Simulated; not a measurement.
# Zr2Ge2Sn8, a composed functional: a self-consistent calculation at fixed positions

Program: an electronic-structure code (development build), plane waves with its own PAW datasets. The cell is a known structure type with other elements put in, then strained and with its atoms displaced. It was generated, and needn't be a real material.

## Input

Lengths are in Å, energies in eV and positions fractional. Keys for the starting density, mixing and convergence are left out.

```yaml
crystal:
  lattice:
    - [3.720356, -0.101195, -0.00885]
    - [2.062721, -7.433826, -0.136818]
    - [0.024453, -0.182774, -9.892677]
  atoms:
    - { symbol: Zr, position: [0.356526, 0.308245, 0.222816] }
    - { symbol: Zr, position: [0.649172, 0.700082, 0.715348] }
    - { symbol: Ge, position: [0.231966, 0.540337, 0.032449] }
    - { symbol: Ge, position: [0.812971, 0.454923, 0.537844] }
    - { symbol: Sn, position: [0.945046, 0.031737, 0.253395] }
    - { symbol: Sn, position: [0.035807, 0.9575, 0.758698] }
    - { symbol: Sn, position: [0.921986, 0.190416, 0.04069] }
    - { symbol: Sn, position: [0.1245, 0.795301, 0.533669] }
    - { symbol: Sn, position: [0.71762, 0.563777, 0.31402] }
    - { symbol: Sn, position: [0.266411, 0.444257, 0.805986] }
    - { symbol: Sn, position: [0.385517, 0.222926, 0.494327] }
    - { symbol: Sn, position: [0.632038, 0.781786, 0.992156] }
kpoints:
  mp_grid: { grid: [5, 3, 2], shift: [0.0, 0.0, 0.0] }
magnetization:
  spin_polarized: false
scf:
  occupations: { method: fermi_dirac }
  lower_state_search: "off"
hamiltonian:
  pseudopotentials: { kind: paw }
  xc:
    exchange: { pbe: { weight: 1.0, kappa: 1.138, mu: 0.1373 } }
    correlation: { pbe: { weight: 1.0, beta: 0.0649 } }
basis:
  ecutwfc: 420
```

## Result

- Free energy: -64415.0155 eV per cell, -5367.9180 eV per atom (its zero depends on the PAW datasets)
- Energy extrapolated to zero smearing: -64414.8889 eV per cell
- Valence electrons: 164
- k-points at the start of the run: 16
- Spin: not polarised

Electrons near each atom are the smooth valence density's integral over a sphere (radii in Å: Zr 1.40, Ge 1.40, Sn 1.40). The spheres may overlap, only waves up to 11 Å⁻¹ are summed, and the values aren't ionic charges.

| Atom | Electrons |
|---|---|
| Zr 1 | 10.60 |
| Zr 2 | 10.69 |
| Ge 3 | 13.33 |
| Ge 4 | 13.39 |
| Sn 5 | 12.52 |
| Sn 6 | 12.45 |
| Sn 7 | 12.52 |
| Sn 8 | 12.49 |
| Sn 9 | 12.42 |
| Sn 10 | 12.43 |
| Sn 11 | 12.37 |
| Sn 12 | 12.35 |

Long-wave Fourier components of the smooth valence density, as its integral over the cell times exp(-iG·r), in electrons:

| h k l | d, Å | Re | Im |
|---|---|---|---|
| 0 0 1 | 9.888 | -0.73 | 0.18 |
| 0 1 0 | 7.371 | -18.2 | 1.53 |
| 0 1 1 | 6.015 | -18.4 | 0.48 |
| 0 1 -1 | 5.810 | 22.1 | 2.18 |
| 0 0 2 | 4.944 | 8.38 | -8.36 |
| 0 1 2 | 4.176 | -12.3 | -3.04 |
| 0 1 -2 | 4.039 | -9.66 | 2.44 |
| 0 2 0 | 3.686 | 5.08 | 0.75 |
| 1 1 0 | 3.651 | 6.88 | 1.48 |
| 1 0 0 | 3.558 | 13.0 | -1.08 |
| 0 2 1 | 3.495 | -14.3 | -8.20 |
| 1 1 1 | 3.439 | -0.26 | 6.97 |
| 0 2 -1 | 3.413 | 18.3 | -7.96 |
| 1 1 -1 | 3.411 | 2.80 | 10.2 |

This state isn't known to be the ground state.
